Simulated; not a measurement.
# HfS2Rb, r2SCAN: a self-consistent calculation at fixed positions

Program: an electronic-structure code (development build), plane waves with its own PAW datasets. The cell is a known structure type with other elements put in, then strained and with its atoms displaced. It was generated, and needn't be a real material.

## Input

Lengths are in Å, energies in eV and positions fractional. Keys for the starting density, mixing and convergence are left out.

```yaml
crystal:
  lattice:
    - [2.076871, 3.544955, 0.017715]
    - [-2.030272, 3.518051, -0.008947]
    - [-1.9965, 1.173073, 7.418712]
  atoms:
    - { symbol: Hf, position: [0.514966, 0.986716, 0.508113] }
    - { symbol: S, position: [0.254366, 0.538063, 0.694763] }
    - { symbol: S, position: [0.778106, 0.484004, 0.32002] }
    - { symbol: Rb, position: [0.975882, 0.040116, 0.976272] }
kpoints:
  mp_grid: { grid: [5, 5, 3], shift: [0.0, 0.0, 0.5] }
magnetization:
  spin_polarized: false
scf:
  occupations: { method: fermi_dirac }
  lower_state_search: "off"
hamiltonian:
  pseudopotentials: { kind: paw }
  xc: r2scan
basis:
  ecutwfc: 500
```

## Result

- Free energy: -20828.6145 eV per cell, -5207.1536 eV per atom (its zero depends on the PAW datasets)
- Energy extrapolated to zero smearing: -20828.5784 eV per cell
- Valence electrons: 47
- k-points at the start of the run: 38
- Spin: not polarised

Electrons near each atom are the smooth valence density's integral over a sphere (radii in Å: Hf 1.40, S 1.32, Rb 1.40). The spheres may overlap, only waves up to 11 Å⁻¹ are summed, and the values aren't ionic charges.

| Atom | Electrons |
|---|---|
| Hf 1 | 23.67 |
| S 2 | 5.40 |
| S 3 | 5.35 |
| Rb 4 | 7.49 |

Long-wave Fourier components of the smooth valence density, as its integral over the cell times exp(-iG·r), in electrons:

| h k l | d, Å | Re | Im |
|---|---|---|---|
| 0 0 1 | 7.430 | -20.4 | 2.54 |
| 0 0 2 | 3.715 | 19.2 | 0.03 |
| 1 0 0 | 3.533 | -13.5 | 2.49 |
| 1 1 0 | 3.486 | -13.3 | -0.41 |
| 0 1 1 | 3.481 | -12.4 | -1.31 |
| 1 0 -1 | 3.388 | 17.3 | -0.45 |
| 0 1 0 | 3.375 | 16.8 | 0.82 |
| 1 1 1 | 3.369 | 17.3 | 0.43 |
| 1 0 1 | 3.024 | 26.0 | -2.00 |
| 1 1 -1 | 2.980 | 25.8 | -0.88 |
| 0 1 2 | 2.969 | 25.5 | -0.83 |
| 0 1 -1 | 2.781 | -10.4 | -3.74 |
| 1 1 2 | 2.771 | -9.85 | 1.78 |
| 1 0 -2 | 2.770 | -9.72 | -0.69 |

This state isn't known to be the ground state.
